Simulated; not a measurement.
# MoYBa2O6, r2SCAN +U: a self-consistent calculation at fixed positions

Program: an electronic-structure code (development build), plane waves with its own PAW datasets. The cell is a known structure type with other elements put in, at an estimated volume. It was generated, and needn't be a real material.

## Input

Lengths are in Å, energies in eV and positions fractional. Keys for the starting density, mixing and convergence are left out.

```yaml
crystal:
  lattice:
    - [0.0, 4.22510619, 4.22510619]
    - [4.22510619, 0.0, 4.22510619]
    - [4.22510619, 4.22510619, 0.0]
  atoms:
    - { symbol: Mo, position: [0.0, 0.0, 0.0], spin: 1.0 }
    - { symbol: "Y", position: [0.5, 0.5, 0.5] }
    - { symbol: Ba, position: [0.25, 0.25, 0.25] }
    - { symbol: Ba, position: [0.75, 0.75, 0.75] }
    - { symbol: O, position: [0.763898693, 0.236101307, 0.236101307] }
    - { symbol: O, position: [0.236101307, 0.763898693, 0.763898693] }
    - { symbol: O, position: [0.236101307, 0.763898693, 0.236101307] }
    - { symbol: O, position: [0.763898693, 0.236101307, 0.763898693] }
    - { symbol: O, position: [0.236101307, 0.236101307, 0.763898693] }
    - { symbol: O, position: [0.763898693, 0.763898693, 0.236101307] }
kpoints:
  mp_grid: { grid: [4, 4, 4], shift: [0.0, 0.0, 0.0] }
magnetization:
  spin_polarized: true
scf:
  occupations: { method: fermi_dirac, width: 0.0628 }
hamiltonian:
  pseudopotentials: { kind: paw }
  xc: r2scan
  hubbard:
    projectors: all-electron-ortho-atomic
    sites: [{ species: Mo, l: d, u_eff: 2.5 }]
basis:
  ecutwfc: 500
```

## Result

- Free energy: -24180.2152 eV per cell, -2418.0215 eV per atom (its zero depends on the PAW datasets)
- Energy extrapolated to zero smearing: -24180.2150 eV per cell
- Valence electrons: 81
- k-points at the start of the run: 36 (the crystal's symmetry wasn't imposed)
- Spin: collinear
- Total spin moment of the cell: about 1.0 μB

Electrons near each atom are the smooth valence density's integral over a sphere (radii in Å: Mo 1.40, Y 1.40, Ba 1.40, O 0.95). The spheres may overlap, only waves up to 11 Å⁻¹ are summed, and the values aren't ionic charges. The spin moments are the program's own, from other spheres that don't overlap.

| Atom | Electrons | Spin moment, μB |
|---|---|---|
| Mo 1 | 13.11 | 0.58 |
| Y 2 | 9.15 | 0.01 |
| Ba 3 | 7.34 | 0.00 |
| Ba 4 | 7.34 | 0.00 |
| O 5 | 5.74 | 0.00 |
| O 6 | 5.74 | 0.00 |
| O 7 | 5.74 | 0.00 |
| O 8 | 5.74 | 0.00 |
| O 9 | 5.74 | 0.00 |
| O 10 | 5.74 | 0.00 |

Eigenvalues of the Hubbard occupation matrices (spin up; spin down):

- Mo 1 4d: 0.34 0.34 0.40 0.40 0.95; 0.23 0.28 0.28 0.38 0.38

Long-wave Fourier components of the smooth valence density, as its integral over the cell times exp(-iG·r), in electrons:

| h k l | d, Å | Re | Im |
|---|---|---|---|
| 0 0 1 | 4.879 | 5.61 | 0.00 |
| 0 1 0 | 4.879 | 5.59 | 0.00 |
| 1 0 0 | 4.879 | 5.61 | 0.00 |
| 1 1 1 | 4.879 | 5.61 | 0.00 |
| 0 1 1 | 4.225 | 16.7 | 0.00 |
| 1 0 1 | 4.225 | 16.7 | 0.00 |
| 1 1 0 | 4.225 | 16.7 | 0.00 |
| 1 2 1 | 2.988 | 10.5 | 0.00 |
| 2 1 1 | 2.988 | 10.7 | 0.00 |
| 0 1 -1 | 2.988 | 10.5 | 0.00 |
| 1 0 -1 | 2.988 | 10.7 | 0.00 |
| 1 1 2 | 2.988 | 10.7 | 0.00 |
| 1 -1 0 | 2.988 | 10.5 | 0.00 |
| 0 1 2 | 2.548 | 1.26 | 0.00 |

This state isn't known to be the ground state.
